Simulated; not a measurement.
# BC2OH5, a composed functional: a self-consistent calculation at fixed positions

Program: an electronic-structure code (development build), plane waves with its own PAW datasets. The system is an isolated atom, molecule or cluster in a periodic box.

## Input

Lengths are in Å, energies in eV and positions fractional. Keys for the starting density, mixing and convergence are left out.

```yaml
crystal:
  lattice:
    - [10.948296, 0.0, 0.0]
    - [0.0, 12.311461, 0.0]
    - [0.0, 0.0, 11.838932]
  atoms:
    - { symbol: B, position: [0.55689207, 0.647014944, 0.468388178], spin: 1.0 }
    - { symbol: C, position: [0.41787843, 0.604533867, 0.482044941], spin: 1.0 }
    - { symbol: O, position: [0.419341788, 0.489926588, 0.455198903], spin: 0.0 }
    - { symbol: C, position: [0.454326207, 0.435516661, 0.555676038], spin: 0.0 }
    - { symbol: H, position: [0.612342868, 0.630202687, 0.387134904], spin: 0.0 }
    - { symbol: H, position: [0.387657132, 0.616914155, 0.560525736], spin: 0.0 }
    - { symbol: H, position: [0.45417966, 0.352985056, 0.534186239], spin: 0.0 }
    - { symbol: H, position: [0.54602232, 0.456254118, 0.572737674], spin: 0.0 }
    - { symbol: H, position: [0.395892641, 0.451691802, 0.612865096], spin: 0.0 }
kpoints:
  mp_grid: { grid: [1, 1, 1], shift: [0, 0, 0] }
magnetization:
  spin_polarized: true
scf:
  occupations: { method: gaussian, width: 0.0878 }
hamiltonian:
  pseudopotentials: { kind: paw }
  xc: { preset: r2scan0, exx: 0.367 }
basis:
  ecutwfc: 500
```

## Result

- Free energy: -1301.2764 eV per cell, -144.5863 eV per atom (its zero depends on the PAW datasets)
- Valence electrons: 22
- k-points at the start of the run: 1
- Spin: collinear
- Total spin moment of the cell: about 0.0 μB

Electrons near each atom are the smooth valence density's integral over a sphere (radii in Å: B 1.15, C 1.06, O 0.95, H 0.66). The spheres may overlap, only waves up to 11 Å⁻¹ are summed, and the values aren't ionic charges. The spin moments are the program's own, from other spheres that don't overlap.

| Atom | Electrons | Spin moment, μB |
|---|---|---|
| B 1 | 2.83 | 0.08 |
| C 2 | 4.36 | -0.11 |
| O 3 | 5.96 | -0.04 |
| C 4 | 5.03 | 0.00 |
| H 5 | 0.82 | 0.01 |
| H 6 | 1.02 | 0.00 |
| H 7 | 0.95 | 0.00 |
| H 8 | 0.94 | 0.00 |
| H 9 | 1.09 | 0.00 |

Long-wave Fourier components of the smooth valence density, as its integral over the cell times exp(-iG·r), in electrons:

| h k l | d, Å | Re | Im |
|---|---|---|---|
| 0 1 0 | 12.312 | -18.1 | 2.79 |
| 0 0 1 | 11.839 | -20.0 | -0.45 |
| 1 0 0 | 10.948 | -18.8 | -5.47 |
| 0 1 1 | 8.534 | 18.2 | -2.30 |
| 0 1 -1 | 8.534 | 14.8 | -2.84 |
| 1 1 0 | 8.181 | 14.9 | 3.10 |
| 1 -1 0 | 8.181 | 16.1 | 7.21 |
| 1 0 1 | 8.038 | 17.6 | 5.41 |
| 1 0 -1 | 8.038 | 16.8 | 4.91 |
| 1 1 1 | 6.731 | -15.4 | -2.83 |
| 1 1 -1 | 6.731 | -12.2 | -3.00 |
| 1 -1 1 | 6.731 | -13.2 | -7.06 |
| 1 -1 -1 | 6.731 | -15.9 | -6.40 |
| 0 2 0 | 6.156 | 9.50 | -2.48 |

This state isn't known to be the ground state.
